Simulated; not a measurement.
# Au4Pb2P4, a composed functional: a self-consistent calculation at fixed positions

Program: an electronic-structure code (development build), plane waves with its own PAW datasets. The cell matches entry 1510454 of the Crystallography Open Database, at 0.985 times its volume per atom.

## Input

Lengths are in Å, energies in eV and positions fractional. Keys for the starting density, mixing and convergence are left out.

```yaml
crystal:
  lattice:
    - [3.219621, 0.0, 0.0]
    - [1.60981, -5.656272, 0.0]
    - [0.0, 0.0, -11.160238]
  atoms:
    - { symbol: Au, position: [0.22403, 0.55194, 0.75] }
    - { symbol: Au, position: [0.77597, 0.44806, 0.25] }
    - { symbol: Au, position: [0.0, 0.0, 0.0] }
    - { symbol: Au, position: [0.0, 0.0, 0.5] }
    - { symbol: Pb, position: [0.47665, 0.0467, 0.75] }
    - { symbol: Pb, position: [0.52335, 0.9533, 0.25] }
    - { symbol: P, position: [0.20138, 0.59724, 0.95605] }
    - { symbol: P, position: [0.79862, 0.40276, 0.45605] }
    - { symbol: P, position: [0.79862, 0.40276, 0.04395] }
    - { symbol: P, position: [0.20138, 0.59724, 0.54395] }
kpoints:
  mp_grid: { grid: [6, 3, 2], shift: [0.5, 0.0, 0.5] }
magnetization:
  spin_polarized: false
scf:
  occupations: { method: fermi_dirac, width: 0.066 }
  lower_state_search: "off"
hamiltonian:
  pseudopotentials: { kind: paw }
  xc: { exchange: { slater: 0.3, pbe: 0.7 }, correlation: pbe }
basis:
  ecutwfc: 420
```

## Result

- Free energy: -78687.2174 eV per cell, -7868.7217 eV per atom (its zero depends on the PAW datasets)
- Energy extrapolated to zero smearing: -78687.1960 eV per cell
- Valence electrons: 124
- k-points at the start of the run: 9
- Spin: not polarised

Electrons near each atom are the smooth valence density's integral over a sphere (radii in Å: Au 1.40, Pb 1.40, P 1.39). The spheres may overlap, only waves up to 11 Å⁻¹ are summed, and the values aren't ionic charges.

| Atom | Electrons |
|---|---|
| Au 1 | 18.02 |
| Au 2 | 18.02 |
| Au 3 | 17.98 |
| Au 4 | 17.98 |
| Pb 5 | 11.96 |
| Pb 6 | 11.96 |
| P 7 | 5.11 |
| P 8 | 5.11 |
| P 9 | 5.11 |
| P 10 | 5.11 |

Long-wave Fourier components of the smooth valence density, as its integral over the cell times exp(-iG·r), in electrons:

| h k l | d, Å | Re | Im |
|---|---|---|---|
| 0 1 0 | 5.656 | 11.5 | 0.00 |
| 0 0 2 | 5.580 | -10.1 | 0.00 |
| 0 1 1 | 5.045 | -5.95 | 0.00 |
| 0 1 -1 | 5.045 | 5.95 | 0.00 |
| 0 1 2 | 3.972 | 29.7 | 0.00 |
| 0 1 -2 | 3.972 | 29.7 | 0.00 |
| 0 1 3 | 3.108 | 0.20 | 0.00 |
| 0 1 -3 | 3.108 | -0.20 | 0.00 |
| 1 0 0 | 3.097 | 14.9 | 0.00 |
| 1 1 0 | 3.097 | 14.9 | 0.00 |
| 1 0 1 | 2.984 | 26.9 | 0.00 |
| 1 0 -1 | 2.984 | -26.9 | 0.00 |
| 1 1 1 | 2.984 | -26.8 | 0.00 |
| 1 1 -1 | 2.984 | 26.8 | 0.00 |

This state isn't known to be the ground state.
